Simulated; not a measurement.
# Cs2La2Cd2Te6, a composed functional: a self-consistent calculation at fixed positions

Program: an electronic-structure code (development build), plane waves with its own PAW datasets. The cell is a slab in vacuum. It was generated, and needn't be a real material.

## Input

Lengths are in Å, energies in eV and positions fractional. Keys for the starting density, mixing and convergence are left out.

```yaml
crystal:
  lattice:
    - [8.957229, 0.0, 0.0]
    - [0.013413, 12.49299, 0.0]
    - [0.0, 0.0, 21.19375511]
  atoms:
    - { symbol: Cs, position: [0.564874, 0.247493, 0.46110906] }
    - { symbol: Cs, position: [0.595882, 0.737801, 0.56183509] }
    - { symbol: La, position: [0.072924, 0.495885, 0.52147011] }
    - { symbol: La, position: [0.084982, 0.993615, 0.51243746] }
    - { symbol: Cd, position: [0.082437, 0.239496, 0.40106154] }
    - { symbol: Cd, position: [0.901426, 0.756865, 0.41626646] }
    - { symbol: Te, position: [0.947671, 0.244973, 0.53188648] }
    - { symbol: Te, position: [0.194589, 0.751974, 0.51215878] }
    - { symbol: Te, position: [0.381409, 0.461698, 0.59893846] }
    - { symbol: Te, position: [0.783168, 0.959768, 0.44070079] }
    - { symbol: Te, position: [0.76798, 0.546704, 0.45246735] }
    - { symbol: Te, position: [0.398435, 0.058296, 0.59565363] }
kpoints:
  mp_grid: { grid: [2, 2, 1], shift: [0.5, 0.5, 0.0] }
magnetization:
  spin_polarized: false
scf:
  occupations: { method: fermi_dirac }
  lower_state_search: "off"
hamiltonian:
  pseudopotentials: { kind: paw }
  xc: { exchange: r2scan, correlation: pbe }
efield:
  axis: 3
  dipole_correction: true
basis:
  ecutwfc: 500
```

## Result

- Free energy: -82407.1226 eV per cell, -6867.2602 eV per atom (its zero depends on the PAW datasets)
- Energy extrapolated to zero smearing: -82406.9012 eV per cell
- Valence electrons: 176
- k-points at the start of the run: 2
- Spin: not polarised

Electrons near each atom are the smooth valence density's integral over a sphere (radii in Å: Cs 1.40, La 1.40, Cd 1.40, Te 1.40). The spheres may overlap, only waves up to 11 Å⁻¹ are summed, and the values aren't ionic charges.

| Atom | Electrons |
|---|---|
| Cs 1 | 6.68 |
| Cs 2 | 6.69 |
| La 3 | 8.04 |
| La 4 | 8.05 |
| Cd 5 | 18.58 |
| Cd 6 | 18.53 |
| Te 7 | 14.10 |
| Te 8 | 14.11 |
| Te 9 | 14.01 |
| Te 10 | 14.11 |
| Te 11 | 14.10 |
| Te 12 | 13.97 |

Long-wave Fourier components of the smooth valence density, as its integral over the cell times exp(-iG·r), in electrons:

| h k l | d, Å | Re | Im |
|---|---|---|---|
| 0 0 1 | 21.194 | -158 | -5.79 |
| 0 1 0 | 12.493 | 1.89 | -0.91 |
| 0 1 1 | 10.762 | 1.99 | -4.83 |
| 0 1 -1 | 10.762 | -5.03 | 2.23 |
| 0 0 2 | 10.597 | 111 | 10.8 |
| 1 0 0 | 8.957 | 35.7 | 1.17 |
| 1 0 1 | 8.251 | -13.5 | -30.7 |
| 1 0 -1 | 8.251 | -55.4 | 24.9 |
| 0 1 2 | 8.081 | -6.36 | 12.1 |
| 0 1 -2 | 8.081 | 7.30 | 0.90 |
| 1 1 0 | 7.283 | -12.6 | -0.79 |
| 1 -1 0 | 7.276 | 18.8 | 1.61 |
| 0 0 3 | 7.065 | -53.0 | -13.7 |
| 1 1 1 | 6.888 | 8.82 | 9.26 |

This state isn't known to be the ground state.
